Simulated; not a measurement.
# Cd3Te3AgRb, PBE: a self-consistent calculation at fixed positions

Program: an electronic-structure code (development build), plane waves with its own PAW datasets. The cell is a stack of two films. It was generated, and needn't be a real material.

## Input

Lengths are in Å, energies in eV and positions fractional. Keys for the starting density, mixing and convergence are left out.

```yaml
crystal:
  lattice:
    - [6.366515, -0.008629, -0.013868]
    - [-0.006102, 4.443928, 0.083793]
    - [-0.021575, 0.184359, 10.317323]
  atoms:
    - { symbol: Cd, position: [0.13006, 0.259092, 0.123107] }
    - { symbol: Cd, position: [0.659928, 0.794418, 0.369067] }
    - { symbol: Cd, position: [0.188473, 0.279544, 0.58916] }
    - { symbol: Te, position: [0.417575, 0.808251, 0.123535] }
    - { symbol: Te, position: [0.883899, 0.302947, 0.35796] }
    - { symbol: Te, position: [0.427986, 0.777847, 0.588401] }
    - { symbol: Ag, position: [0.366858, 0.80267, 0.904771] }
    - { symbol: Rb, position: [0.878576, 0.858262, 0.870478] }
kpoints:
  mp_grid: { grid: [3, 4, 2], shift: [0.5, 0.0, 0.5] }
magnetization:
  spin_polarized: false
scf:
  occupations: { method: fermi_dirac }
  lower_state_search: "off"
hamiltonian:
  pseudopotentials: { kind: paw }
  xc: pbe
basis:
  ecutwfc: 420
```

## Result

- Free energy: -56560.6991 eV per cell, -7070.0874 eV per atom (its zero depends on the PAW datasets)
- Energy extrapolated to zero smearing: -56560.6539 eV per cell
- Valence electrons: 136
- k-points at the start of the run: 12
- Spin: not polarised

Electrons near each atom are the smooth valence density's integral over a sphere (radii in Å: Cd 1.40, Te 1.40, Ag 1.40, Rb 1.40). The spheres may overlap, only waves up to 11 Å⁻¹ are summed, and the values aren't ionic charges.

| Atom | Electrons |
|---|---|
| Cd 1 | 18.70 |
| Cd 2 | 18.86 |
| Cd 3 | 18.72 |
| Te 4 | 14.36 |
| Te 5 | 14.20 |
| Te 6 | 14.20 |
| Ag 7 | 18.19 |
| Rb 8 | 7.46 |

Long-wave Fourier components of the smooth valence density, as its integral over the cell times exp(-iG·r), in electrons:

| h k l | d, Å | Re | Im |
|---|---|---|---|
| 0 0 1 | 10.312 | -6.43 | -15.5 |
| 1 0 0 | 6.367 | -11.1 | -26.2 |
| 1 0 -1 | 5.427 | -20.3 | -11.1 |
| 1 0 1 | 5.407 | 18.6 | -24.4 |
| 0 0 2 | 5.156 | 15.5 | -5.91 |
| 0 1 0 | 4.442 | 11.9 | 14.5 |
| 0 1 1 | 4.135 | -0.89 | 13.6 |
| 0 1 -1 | 4.026 | 18.7 | 8.77 |
| 1 0 -2 | 4.015 | 42.1 | -14.1 |
| 1 0 2 | 3.999 | -56.1 | -17.7 |
| 1 -1 0 | 3.647 | 0.57 | 56.4 |
| 1 1 0 | 3.638 | -25.4 | -55.6 |
| 1 -1 -1 | 3.474 | -24.6 | -6.62 |
| 1 1 1 | 3.461 | 0.72 | 10.3 |

This state isn't known to be the ground state.
